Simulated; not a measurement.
# Se4Tl2Os2, PBE: a self-consistent calculation at fixed positions

Program: an electronic-structure code (development build), plane waves with its own PAW datasets. The cell is a known structure type with other elements put in, then strained and with its atoms displaced. It was generated, and needn't be a real material.

## Input

Lengths are in Å, energies in eV and positions fractional. Keys for the starting density, mixing and convergence are left out.

```yaml
crystal:
  lattice:
    - [-0.078098, 5.765703, 0.035867]
    - [5.883384, -2.968012, 0.132464]
    - [3.119054, -0.088698, -6.336611]
  atoms:
    - { symbol: Se, position: [0.547943, 0.081086, 0.684208] }
    - { symbol: Se, position: [0.450486, 0.914794, 0.311567] }
    - { symbol: Tl, position: [0.175564, 0.34183, 0.381073] }
    - { symbol: Tl, position: [0.831501, 0.659524, 0.65395] }
    - { symbol: Os, position: [0.242565, 0.980547, 0.005827] }
    - { symbol: Os, position: [0.761642, 0.02652, 0.994419] }
    - { symbol: Se, position: [0.177197, 0.336824, 0.914567] }
    - { symbol: Se, position: [0.815072, 0.634486, 0.117944] }
kpoints:
  mp_grid: { grid: [4, 4, 3], shift: [0.5, 0.0, 0.5] }
magnetization:
  spin_polarized: false
scf:
  occupations: { method: fermi_dirac }
  lower_state_search: "off"
hamiltonian:
  pseudopotentials: { kind: paw }
  xc: pbe
basis:
  ecutwfc: 420
```

## Result

- Free energy: -67533.3586 eV per cell, -8441.6698 eV per atom (its zero depends on the PAW datasets)
- Energy extrapolated to zero smearing: -67533.2829 eV per cell
- Valence electrons: 122
- k-points at the start of the run: 24
- Spin: not polarised

Electrons near each atom are the smooth valence density's integral over a sphere (radii in Å: Se 1.40, Tl 1.40, Os 1.40). The spheres may overlap, only waves up to 11 Å⁻¹ are summed, and the values aren't ionic charges.

| Atom | Electrons |
|---|---|
| Se 1 | 14.99 |
| Se 2 | 15.04 |
| Tl 3 | 11.13 |
| Tl 4 | 11.13 |
| Os 5 | 14.92 |
| Os 6 | 14.95 |
| Se 7 | 15.36 |
| Se 8 | 15.12 |

Long-wave Fourier components of the smooth valence density, as its integral over the cell times exp(-iG·r), in electrons:

| h k l | d, Å | Re | Im |
|---|---|---|---|
| 0 0 1 | 6.414 | 25.5 | -0.97 |
| 0 1 1 | 5.328 | 23.9 | 0.17 |
| 0 1 0 | 5.309 | 22.5 | -1.70 |
| 1 -1 0 | 5.108 | -6.05 | -0.89 |
| 1 0 0 | 5.024 | -3.66 | -0.03 |
| 1 -1 -1 | 4.489 | 9.18 | -0.95 |
| 1 0 1 | 4.369 | 7.92 | 0.66 |
| 1 0 -1 | 3.640 | 18.8 | -0.23 |
| 1 -1 1 | 3.636 | 13.7 | -0.13 |
| 0 1 2 | 3.459 | 25.7 | -6.22 |
| 0 1 -1 | 3.443 | -5.14 | -3.11 |
| 1 -2 -1 | 3.249 | -20.8 | 2.19 |
| 0 0 2 | 3.207 | 7.82 | -1.28 |
| 1 1 1 | 3.161 | -16.1 | -2.06 |

This state isn't known to be the ground state.
